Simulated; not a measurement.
# Yb2In4Rh2, PBE: a self-consistent calculation at fixed positions

Program: an electronic-structure code (development build), plane waves with its own PAW datasets. The cell is a known structure type with other elements put in, at an estimated volume. It was generated, and needn't be a real material.

## Input

Lengths are in Å, energies in eV and positions fractional. Keys for the starting density, mixing and convergence are left out.

```yaml
crystal:
  lattice:
    - [4.3126671, 0.0, 0.0]
    - [2.15633405, -4.96778704, 0.0]
    - [0.0, 0.0, -7.76004556]
  atoms:
    - { symbol: Yb, position: [0.06674, 0.86652, 0.75] }
    - { symbol: Yb, position: [0.93326, 0.13348, 0.25] }
    - { symbol: In, position: [0.35494, 0.29012, 0.94915] }
    - { symbol: In, position: [0.64506, 0.70988, 0.44915] }
    - { symbol: In, position: [0.64506, 0.70988, 0.05085] }
    - { symbol: In, position: [0.35494, 0.29012, 0.55085] }
    - { symbol: Rh, position: [0.7854, 0.4292, 0.75] }
    - { symbol: Rh, position: [0.2146, 0.5708, 0.25] }
kpoints:
  mp_grid: { grid: [5, 4, 3], shift: [0.5, 0.5, 0.5] }
magnetization:
  spin_polarized: true
scf:
  occupations: { method: fermi_dirac }
hamiltonian:
  pseudopotentials: { kind: paw }
  xc: pbe
basis:
  ecutwfc: 420
```

## Result

- Free energy: -62791.3739 eV per cell, -7848.9217 eV per atom (its zero depends on the PAW datasets)
- Energy extrapolated to zero smearing: -62791.2170 eV per cell
- Valence electrons: 134
- k-points at the start of the run: 20
- Spin: collinear, with every site's spin moment under 0.01 μB

Electrons near each atom are the smooth valence density's integral over a sphere (radii in Å: Yb 1.40, In 1.40, Rh 1.40). The spheres may overlap, only waves up to 11 Å⁻¹ are summed, and the values aren't ionic charges.

| Atom | Electrons |
|---|---|
| Yb 1 | 22.09 |
| Yb 2 | 22.09 |
| In 3 | 11.65 |
| In 4 | 11.65 |
| In 5 | 11.65 |
| In 6 | 11.65 |
| Rh 7 | 16.42 |
| Rh 8 | 16.42 |

Long-wave Fourier components of the smooth valence density, as its integral over the cell times exp(-iG·r), in electrons:

| h k l | d, Å | Re | Im |
|---|---|---|---|
| 0 1 0 | 4.968 | -8.96 | 0.00 |
| 0 1 1 | 4.184 | -5.50 | 0.00 |
| 0 1 -1 | 4.184 | 5.50 | 0.00 |
| 1 0 0 | 3.956 | 17.4 | 0.00 |
| 1 1 0 | 3.956 | 17.4 | 0.00 |
| 0 0 2 | 3.880 | -33.7 | 0.00 |
| 1 0 1 | 3.525 | -0.59 | 0.00 |
| 1 0 -1 | 3.525 | 0.59 | 0.00 |
| 1 1 1 | 3.525 | 0.59 | 0.00 |
| 1 1 -1 | 3.525 | -0.59 | 0.00 |
| 0 1 2 | 3.058 | -8.59 | 0.00 |
| 0 1 -2 | 3.058 | -8.59 | 0.00 |
| 1 0 2 | 2.770 | -46.8 | 0.00 |
| 1 0 -2 | 2.770 | -46.8 | 0.00 |

This state isn't known to be the ground state.
